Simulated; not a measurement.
# Ga3As3Na3, r2SCAN: a self-consistent calculation at fixed positions

Program: an electronic-structure code (development build), plane waves with its own PAW datasets. The cell is a known structure type with other elements put in, at an estimated volume. It was generated, and needn't be a real material.

## Input

Lengths are in Å, energies in eV and positions fractional. Keys for the starting density, mixing and convergence are left out.

```yaml
crystal:
  lattice:
    - [3.683337, 6.379726, 0.0]
    - [-3.683337, 6.379726, 0.0]
    - [0.0, 0.0, 4.338359]
  atoms:
    - { symbol: Ga, position: [0.58525, 0.41475, 0.5] }
    - { symbol: Ga, position: [0.41475, 0.0, 0.5] }
    - { symbol: Ga, position: [0.0, 0.58525, 0.5] }
    - { symbol: As, position: [0.33333, 0.33334, 0.0] }
    - { symbol: As, position: [0.66667, 0.66666, 0.0] }
    - { symbol: Na, position: [0.238, 0.762, 0.0] }
    - { symbol: Na, position: [0.762, 0.0, 0.0] }
    - { symbol: Na, position: [0.0, 0.238, 0.0] }
    - { symbol: As, position: [0.0, 0.0, 0.5] }
kpoints:
  mp_grid: { grid: [3, 3, 4], shift: [0.0, 0.0, 0.5] }
magnetization:
  spin_polarized: false
scf:
  occupations: { method: fermi_dirac }
  lower_state_search: "off"
hamiltonian:
  pseudopotentials: { kind: paw }
  xc: r2scan
basis:
  ecutwfc: 500
```

## Result

- Free energy: -30431.0613 eV per cell, -3381.2290 eV per atom (its zero depends on the PAW datasets)
- Energy extrapolated to zero smearing: -30430.9933 eV per cell
- Valence electrons: 111
- k-points at the start of the run: 6
- Spin: not polarised

Electrons near each atom are the smooth valence density's integral over a sphere (radii in Å: Ga 1.40, As 1.40, Na 1.40). The spheres may overlap, only waves up to 11 Å⁻¹ are summed, and the values aren't ionic charges.

| Atom | Electrons |
|---|---|
| Ga 1 | 11.55 |
| Ga 2 | 11.55 |
| Ga 3 | 11.55 |
| As 4 | 13.85 |
| As 5 | 13.85 |
| Na 6 | 8.36 |
| Na 7 | 8.36 |
| Na 8 | 8.36 |
| As 9 | 14.05 |

Long-wave Fourier components of the smooth valence density, as its integral over the cell times exp(-iG·r), in electrons:

| h k l | d, Å | Re | Im |
|---|---|---|---|
| 1 0 0 | 6.380 | 1.04 | 0.00 |
| 0 1 0 | 6.380 | 1.04 | 0.00 |
| 1 1 0 | 6.380 | 1.04 | 0.00 |
| 0 0 1 | 4.338 | 3.02 | 0.00 |
| 1 -1 0 | 3.683 | 15.8 | -5.71 |
| 2 1 0 | 3.683 | 15.8 | 5.71 |
| 1 2 0 | 3.683 | 15.8 | -5.71 |
| 0 1 1 | 3.587 | -7.18 | 0.00 |
| 0 1 -1 | 3.587 | -7.18 | 0.00 |
| 1 0 1 | 3.587 | -7.18 | 0.00 |
| 1 0 -1 | 3.587 | -7.18 | 0.00 |
| 1 1 1 | 3.587 | -7.18 | 0.00 |
| 1 1 -1 | 3.587 | -7.18 | 0.00 |
| 2 0 0 | 3.190 | 11.8 | 0.00 |

This state isn't known to be the ground state.
